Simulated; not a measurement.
# SnAs, PBE: a self-consistent calculation at fixed positions

Program: an electronic-structure code (development build), plane waves with its own PAW datasets. The cell is a known structure type with other elements put in, then strained and with its atoms displaced. It was generated, and needn't be a real material.

## Input

Lengths are in Å, energies in eV and positions fractional. Keys for the starting density, mixing and convergence are left out.

```yaml
crystal:
  lattice:
    - [0.007511, 2.865693, 2.798815]
    - [2.951741, -0.104605, 2.910931]
    - [2.871784, 2.897852, -0.024648]
  atoms:
    - { symbol: Sn, position: [0.964123, 0.076303, 0.959543] }
    - { symbol: As, position: [0.428604, 0.529338, 0.485694] }
kpoints:
  mp_grid: { grid: [6, 5, 5], shift: [0.5, 0.5, 0.0] }
magnetization:
  spin_polarized: false
scf:
  occupations: { method: fermi_dirac }
  lower_state_search: "off"
hamiltonian:
  pseudopotentials: { kind: paw }
  xc: pbe
basis:
  ecutwfc: 420
```

## Result

- Free energy: -10880.3856 eV per cell, -5440.1928 eV per atom (its zero depends on the PAW datasets)
- Energy extrapolated to zero smearing: -10880.3710 eV per cell
- Valence electrons: 29
- k-points at the start of the run: 75
- Spin: not polarised

Electrons near each atom are the smooth valence density's integral over a sphere (radii in Å: Sn 1.40, As 1.40). The spheres may overlap, only waves up to 11 Å⁻¹ are summed, and the values aren't ionic charges.

| Atom | Electrons |
|---|---|
| Sn 1 | 12.16 |
| As 2 | 14.01 |

Long-wave Fourier components of the smooth valence density, as its integral over the cell times exp(-iG·r), in electrons:

| h k l | d, Å | Re | Im |
|---|---|---|---|
| 0 1 0 | 3.466 | -2.74 | -2.18 |
| 0 0 1 | 3.341 | -2.15 | 1.26 |
| 1 1 1 | 3.304 | -1.24 | -3.70 |
| 1 0 0 | 3.291 | -1.07 | -2.66 |
| 1 0 1 | 2.931 | 15.5 | 8.74 |
| 0 1 1 | 2.906 | 17.5 | -2.68 |
| 1 1 0 | 2.864 | 16.9 | 0.61 |
| 0 1 -1 | 2.098 | 11.3 | -5.74 |
| 1 -1 0 | 2.089 | 10.2 | 7.98 |
| 1 2 1 | 2.071 | 12.1 | -1.28 |
| 1 1 2 | 2.040 | 11.7 | 4.46 |
| 1 0 -1 | 2.011 | 11.9 | 2.35 |
| 2 1 1 | 2.002 | 10.0 | 6.28 |
| 1 -1 1 | 1.803 | -2.21 | -0.48 |

This state isn't known to be the ground state.
